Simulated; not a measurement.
# Ir2Sn7Mg2, r2SCAN: a self-consistent calculation at fixed positions

Program: an electronic-structure code (development build), plane waves with its own PAW datasets. The cell is a crystal's, with a point defect. It was generated, and needn't be a real material.

## Input

Lengths are in Å, energies in eV and positions fractional. Keys for the starting density, mixing and convergence are left out.

```yaml
crystal:
  lattice:
    - [0.160474, 6.816688, -0.00728]
    - [6.916437, 0.160474, 0.123565]
    - [3.436071, 3.494613, -5.68475]
  atoms:
    - { symbol: Ir, position: [0.267149, 0.244166, 0.484273] }
    - { symbol: Ir, position: [0.76095, 0.762666, 0.485072] }
    - { symbol: Sn, position: [0.721614, 0.527922, 0.271011] }
    - { symbol: Sn, position: [0.511329, 0.00571, 0.294859] }
    - { symbol: Sn, position: [0.027256, 0.23361, 0.263082] }
    - { symbol: Sn, position: [0.179976, 0.73534, 0.282846] }
    - { symbol: Sn, position: [0.798705, 0.301696, 0.70122] }
    - { symbol: Sn, position: [0.994823, 0.78654, 0.725046] }
    - { symbol: Sn, position: [0.287888, 0.493372, 0.730362] }
    - { symbol: Mg, position: [0.979745, 0.998361, 0.001411] }
    - { symbol: Mg, position: [0.486182, 0.479079, 0.013423] }
kpoints:
  mp_grid: { grid: [3, 3, 3], shift: [0.5, 0.5, 0.0] }
magnetization:
  spin_polarized: false
scf:
  occupations: { method: fermi_dirac }
  lower_state_search: "off"
hamiltonian:
  pseudopotentials: { kind: paw }
  xc: r2scan
basis:
  ecutwfc: 500
```

## Result

- Free energy: -70020.5443 eV per cell, -6365.5040 eV per atom (its zero depends on the PAW datasets)
- Energy extrapolated to zero smearing: -70020.4673 eV per cell
- Valence electrons: 152
- k-points at the start of the run: 14
- Spin: not polarised

Electrons near each atom are the smooth valence density's integral over a sphere (radii in Å: Ir 1.40, Sn 1.40, Mg 1.40). The spheres may overlap, only waves up to 11 Å⁻¹ are summed, and the values aren't ionic charges.

| Atom | Electrons |
|---|---|
| Ir 1 | 15.85 |
| Ir 2 | 15.96 |
| Sn 3 | 12.24 |
| Sn 4 | 12.29 |
| Sn 5 | 12.25 |
| Sn 6 | 12.30 |
| Sn 7 | 12.20 |
| Sn 8 | 12.25 |
| Sn 9 | 12.23 |
| Mg 10 | 8.94 |
| Mg 11 | 8.93 |

Long-wave Fourier components of the smooth valence density, as its integral over the cell times exp(-iG·r), in electrons:

| h k l | d, Å | Re | Im |
|---|---|---|---|
| 0 1 0 | 6.014 | -10.8 | 0.36 |
| 1 0 1 | 5.866 | -0.42 | 8.68 |
| 1 0 0 | 5.849 | 14.7 | 0.32 |
| 0 1 1 | 5.827 | -0.01 | -13.0 |
| 0 0 1 | 5.740 | -26.7 | -15.3 |
| 1 1 1 | 4.967 | 11.7 | 16.5 |
| 1 -1 0 | 4.740 | 24.2 | -4.54 |
| 1 1 0 | 3.800 | 0.74 | 5.38 |
| 1 1 2 | 3.714 | -13.8 | -8.09 |
| 1 -1 1 | 3.704 | -4.87 | 8.50 |
| 1 -1 -1 | 3.608 | 0.41 | -1.42 |
| 0 2 1 | 3.454 | 21.5 | -4.08 |
| 2 0 1 | 3.406 | 14.2 | -8.10 |
| 0 1 -1 | 3.399 | -1.64 | 8.26 |

This state isn't known to be the ground state.
